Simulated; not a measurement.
# N8C4Si2, r2SCAN: a self-consistent calculation at fixed positions

Program: an electronic-structure code (development build), plane waves with its own PAW datasets. The cell is disordered. It was generated, and needn't be a real material.

## Input

Lengths are in Å, energies in eV and positions fractional. Keys for the starting density, mixing and convergence are left out.

```yaml
crystal:
  lattice:
    - [6.012811, 1.843652, -0.113619]
    - [0.121951, 5.636714, -0.120558]
    - [1.398014, -1.046039, 7.244776]
  atoms:
    - { symbol: "N", position: [0.153503, 0.504817, 0.305058] }
    - { symbol: "N", position: [0.548683, 0.652903, 0.316165] }
    - { symbol: "N", position: [0.034785, 0.301214, 0.750054] }
    - { symbol: "N", position: [0.829515, 0.756496, 0.560761] }
    - { symbol: "N", position: [0.316088, 0.511138, 0.669349] }
    - { symbol: "N", position: [0.479615, 0.067986, 0.509948] }
    - { symbol: "N", position: [0.374238, 0.226476, 0.891801] }
    - { symbol: "N", position: [0.033407, 0.676839, 0.958682] }
    - { symbol: C, position: [0.55847, 0.213739, 0.179117] }
    - { symbol: C, position: [0.176194, 0.879645, 0.526733] }
    - { symbol: C, position: [0.887471, 0.37078, 0.089826] }
    - { symbol: C, position: [0.795505, 0.053761, 0.855157] }
    - { symbol: Si, position: [0.2456, 0.95979, 0.146748] }
    - { symbol: Si, position: [0.820951, 0.268525, 0.452814] }
kpoints:
  mp_grid: { grid: [3, 4, 3], shift: [0.5, 0.0, 0.5] }
magnetization:
  spin_polarized: false
scf:
  occupations: { method: fermi_dirac }
  lower_state_search: "off"
hamiltonian:
  pseudopotentials: { kind: paw }
  xc: r2scan
basis:
  ecutwfc: 500
```

## Result

- Free energy: -5295.8082 eV per cell, -378.2720 eV per atom (its zero depends on the PAW datasets)
- Energy extrapolated to zero smearing: -5295.5960 eV per cell
- Valence electrons: 64
- k-points at the start of the run: 19
- Spin: not polarised

Electrons near each atom are the smooth valence density's integral over a sphere (radii in Å: N 1.02, C 1.06, Si 1.40). The spheres may overlap, only waves up to 11 Å⁻¹ are summed, and the values aren't ionic charges.

| Atom | Electrons |
|---|---|
| N 1 | 4.08 |
| N 2 | 4.12 |
| N 3 | 4.07 |
| N 4 | 4.07 |
| N 5 | 4.02 |
| N 6 | 4.06 |
| N 7 | 4.06 |
| N 8 | 4.07 |
| C 9 | 2.87 |
| C 10 | 2.83 |
| C 11 | 2.85 |
| C 12 | 2.81 |
| Si 13 | 2.38 |
| Si 14 | 2.40 |

Long-wave Fourier components of the smooth valence density, as its integral over the cell times exp(-iG·r), in electrons:

| h k l | d, Å | Re | Im |
|---|---|---|---|
| 0 0 1 | 7.238 | -4.40 | 1.21 |
| 1 0 0 | 5.873 | 2.80 | -4.77 |
| 0 1 0 | 5.238 | -3.82 | -3.96 |
| 1 0 1 | 5.028 | 6.66 | 5.58 |
| 1 1 0 | 4.803 | -6.01 | 7.76 |
| 0 1 -1 | 4.734 | -4.80 | -9.74 |
| 1 0 -1 | 4.203 | 2.50 | -5.12 |
| 1 1 -1 | 4.080 | 5.61 | 4.79 |
| 1 1 1 | 3.928 | -4.90 | -0.32 |
| 0 1 1 | 3.880 | 1.98 | -3.49 |
| 0 0 2 | 3.619 | 1.24 | 1.21 |
| 1 -1 1 | 3.387 | -4.86 | 1.53 |
| 1 -1 0 | 3.380 | -4.10 | 0.40 |
| 1 0 2 | 3.365 | 2.36 | 2.45 |

This state isn't known to be the ground state.
